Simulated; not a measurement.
# Ga3SiN4, r2SCAN: a self-consistent calculation at fixed positions

Program: an electronic-structure code (development build), plane waves with its own PAW datasets. The cell is a crystal's, with a point defect. It was generated, and needn't be a real material.

## Input

Lengths are in Å, energies in eV and positions fractional. Keys for the starting density, mixing and convergence are left out.

```yaml
crystal:
  lattice:
    - [4.623758, 2.747179, -0.063953]
    - [-1.534068, 2.734735, -0.065108]
    - [3.079854, -0.115674, 5.266432]
  atoms:
    - { symbol: Ga, position: [0.037764, 0.298639, 0.582463] }
    - { symbol: Ga, position: [0.526627, 0.771951, 0.595359] }
    - { symbol: Ga, position: [0.113712, 0.55404, 0.102416] }
    - { symbol: Si, position: [0.657623, 0.050417, 0.077158] }
    - { symbol: "N", position: [0.355109, 0.036152, 0.962259] }
    - { symbol: "N", position: [0.815681, 0.462404, 0.982593] }
    - { symbol: "N", position: [0.426517, 0.209212, 0.465263] }
    - { symbol: "N", position: [0.936482, 0.737682, 0.462659] }
kpoints:
  mp_grid: { grid: [4, 6, 4], shift: [0.0, 0.0, 0.5] }
magnetization:
  spin_polarized: false
scf:
  occupations: { method: gaussian, width: 0.0397 }
  lower_state_search: "off"
hamiltonian:
  pseudopotentials: { kind: paw }
  xc: r2scan
basis:
  ecutwfc: 500
```

## Result

- Free energy: -13551.7732 eV per cell, -1693.9716 eV per atom (its zero depends on the PAW datasets)
- Energy extrapolated to zero smearing: -13551.7723 eV per cell
- Valence electrons: 63
- k-points at the start of the run: 48
- Spin: not polarised

Electrons near each atom are the smooth valence density's integral over a sphere (radii in Å: Ga 1.40, Si 1.40, N 1.02). The spheres may overlap, only waves up to 11 Å⁻¹ are summed, and the values aren't ionic charges.

| Atom | Electrons |
|---|---|
| Ga 1 | 13.05 |
| Ga 2 | 13.01 |
| Ga 3 | 13.03 |
| Si 4 | 4.59 |
| N 5 | 5.06 |
| N 6 | 5.21 |
| N 7 | 5.05 |
| N 8 | 5.11 |

Long-wave Fourier components of the smooth valence density, as its integral over the cell times exp(-iG·r), in electrons:

| h k l | d, Å | Re | Im |
|---|---|---|---|
| 0 0 1 | 5.261 | -7.77 | 3.48 |
| 1 0 0 | 4.832 | 6.08 | -5.67 |
| 1 0 1 | 4.744 | 1.40 | -8.20 |
| 0 1 -1 | 3.036 | -6.56 | -3.82 |
| 0 1 0 | 2.970 | -8.37 | 1.53 |
| 1 0 -1 | 2.968 | 6.59 | 2.28 |
| 1 0 2 | 2.908 | -2.49 | -7.23 |
| 1 1 0 | 2.736 | -18.1 | -7.25 |
| 2 0 1 | 2.688 | -21.2 | 5.42 |
| 1 -1 1 | 2.679 | -18.6 | -6.93 |
| 0 0 2 | 2.631 | 21.5 | -18.8 |
| 1 1 -1 | 2.475 | -11.2 | 10.0 |
| 2 0 0 | 2.416 | 16.6 | -5.39 |
| 1 -1 2 | 2.410 | 17.5 | 5.88 |

This state isn't known to be the ground state.
